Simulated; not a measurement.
# TeY2As2, PBE: a self-consistent calculation at fixed positions

Program: an electronic-structure code (development build), plane waves with its own PAW datasets. The cell is a known structure type with other elements put in, at an estimated volume. It was generated, and needn't be a real material.

## Input

Lengths are in Å, energies in eV and positions fractional. Keys for the starting density, mixing and convergence are left out.

```yaml
crystal:
  lattice:
    - [0.0, 4.312678, 0.0]
    - [4.312678, 0.0, 0.0]
    - [2.156339, 2.156339, -6.839827]
  atoms:
    - { symbol: Te, position: [0.0, 0.0, 0.0] }
    - { symbol: "Y", position: [0.34138, 0.34138, 0.31724] }
    - { symbol: "Y", position: [0.65862, 0.65862, 0.68276] }
    - { symbol: As, position: [0.25, 0.75, 0.5] }
    - { symbol: As, position: [0.75, 0.25, 0.5] }
kpoints:
  mp_grid: { grid: [5, 5, 3], shift: [0.0, 0.0, 0.5] }
magnetization:
  spin_polarized: false
scf:
  occupations: { method: fermi_dirac, width: 0.1328 }
  lower_state_search: "off"
hamiltonian:
  pseudopotentials: { kind: paw }
  xc: pbe
basis:
  ecutwfc: 420
```

## Result

- Free energy: -24390.3210 eV per cell, -4878.0642 eV per atom (its zero depends on the PAW datasets)
- Energy extrapolated to zero smearing: -24390.2593 eV per cell
- Valence electrons: 68
- k-points at the start of the run: 24
- Spin: not polarised

Electrons near each atom are the smooth valence density's integral over a sphere (radii in Å: Te 1.40, Y 1.40, As 1.40). The spheres may overlap, only waves up to 11 Å⁻¹ are summed, and the values aren't ionic charges.

| Atom | Electrons |
|---|---|
| Te 1 | 14.01 |
| Y 2 | 9.32 |
| Y 3 | 9.32 |
| As 4 | 14.61 |
| As 5 | 14.61 |

Long-wave Fourier components of the smooth valence density, as its integral over the cell times exp(-iG·r), in electrons:

| h k l | d, Å | Re | Im |
|---|---|---|---|
| 0 0 1 | 6.840 | -20.9 | 0.00 |
| 0 1 0 | 4.113 | 4.25 | 0.00 |
| 0 1 1 | 4.113 | 4.25 | 0.00 |
| 1 0 0 | 4.113 | 4.25 | 0.00 |
| 1 0 1 | 4.113 | 4.25 | 0.00 |
| 0 0 2 | 3.420 | 24.3 | 0.00 |
| 0 1 2 | 3.133 | 20.8 | 0.00 |
| 0 1 -1 | 3.133 | 20.8 | 0.00 |
| 1 0 2 | 3.133 | 20.8 | 0.00 |
| 1 0 -1 | 3.133 | 20.8 | 0.00 |
| 1 1 1 | 3.050 | -0.36 | 0.00 |
| 1 -1 0 | 3.050 | -0.36 | 0.00 |
| 1 1 0 | 2.785 | 23.9 | 0.00 |
| 1 1 2 | 2.785 | 23.9 | 0.00 |

This state isn't known to be the ground state.
